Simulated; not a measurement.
# Ba3V2O8, r2SCAN: a self-consistent calculation at fixed positions

Program: an electronic-structure code (development build), plane waves with its own PAW datasets. The cell is disordered. It was generated, and needn't be a real material.

## Input

Lengths are in Å, energies in eV and positions fractional. Keys for the starting density, mixing and convergence are left out.

```yaml
crystal:
  lattice:
    - [6.032871, 1.037971, 0.979073]
    - [0.041605, 5.461736, -0.29564]
    - [-0.607168, 0.924984, 6.619126]
  atoms:
    - { symbol: Ba, position: [0.919367, 0.044887, 0.500358] }
    - { symbol: Ba, position: [0.250546, 0.452146, 0.665637] }
    - { symbol: Ba, position: [0.105469, 0.946583, 0.99397] }
    - { symbol: V, position: [0.452181, 0.90601, 0.430744] }
    - { symbol: V, position: [0.774309, 0.506459, 0.909234] }
    - { symbol: O, position: [0.528051, 0.741286, 0.122938] }
    - { symbol: O, position: [0.772085, 0.482542, 0.253123] }
    - { symbol: O, position: [0.277703, 0.246225, 0.257931] }
    - { symbol: O, position: [0.565479, 0.285024, 0.310472] }
    - { symbol: O, position: [0.331561, 0.541402, 0.171529] }
    - { symbol: O, position: [0.894026, 0.570399, 0.459967] }
    - { symbol: O, position: [0.643483, 0.474302, 0.495429] }
    - { symbol: O, position: [0.056171, 0.489345, 0.241535] }
kpoints:
  mp_grid: { grid: [3, 4, 3], shift: [0.5, 0.5, 0.5] }
magnetization:
  spin_polarized: false
scf:
  occupations: { method: fermi_dirac }
  lower_state_search: "off"
hamiltonian:
  pseudopotentials: { kind: paw }
  xc: r2scan
basis:
  ecutwfc: 500
```

## Result

- Free energy: -28245.7484 eV per cell, -2172.7499 eV per atom (its zero depends on the PAW datasets)
- Energy extrapolated to zero smearing: -28245.5106 eV per cell
- Valence electrons: 104
- k-points at the start of the run: 18
- Spin: not polarised

Electrons near each atom are the smooth valence density's integral over a sphere (radii in Å: Ba 1.40, V 1.40, O 0.95). The spheres may overlap, only waves up to 11 Å⁻¹ are summed, and the values aren't ionic charges.

| Atom | Electrons |
|---|---|
| Ba 1 | 7.46 |
| Ba 2 | 7.46 |
| Ba 3 | 7.40 |
| V 4 | 11.70 |
| V 5 | 11.64 |
| O 6 | 5.48 |
| O 7 | 5.50 |
| O 8 | 5.49 |
| O 9 | 5.46 |
| O 10 | 5.44 |
| O 11 | 5.55 |
| O 12 | 5.52 |
| O 13 | 5.48 |

Long-wave Fourier components of the smooth valence density, as the integral over the cell of the density times exp(-iG·r), in electrons:

| h k l | d, Å | Re | Im |
|---|---|---|---|
| 0 0 1 | 6.667 | -11.3 | -24.2 |
| 1 0 0 | 6.095 | -4.40 | 3.85 |
| 0 1 0 | 5.381 | -23.1 | 1.53 |
| 1 0 1 | 4.685 | 2.33 | 8.61 |
| 1 1 0 | 4.397 | -4.58 | -18.0 |
| 0 1 1 | 4.338 | -8.32 | 8.23 |
| 1 0 -1 | 4.332 | 9.98 | -11.3 |
| 0 1 -1 | 4.051 | -4.21 | 0.70 |
| 1 1 1 | 3.878 | 3.67 | 0.83 |
| 1 -1 0 | 3.748 | -2.33 | -10.4 |
| 1 1 -1 | 3.493 | 6.57 | -10.3 |
| 0 0 2 | 3.333 | 4.85 | 8.61 |
| 1 -1 -1 | 3.268 | 5.52 | -6.63 |
| 1 -1 1 | 3.266 | 7.21 | 2.11 |

This state isn't known to be the ground state.
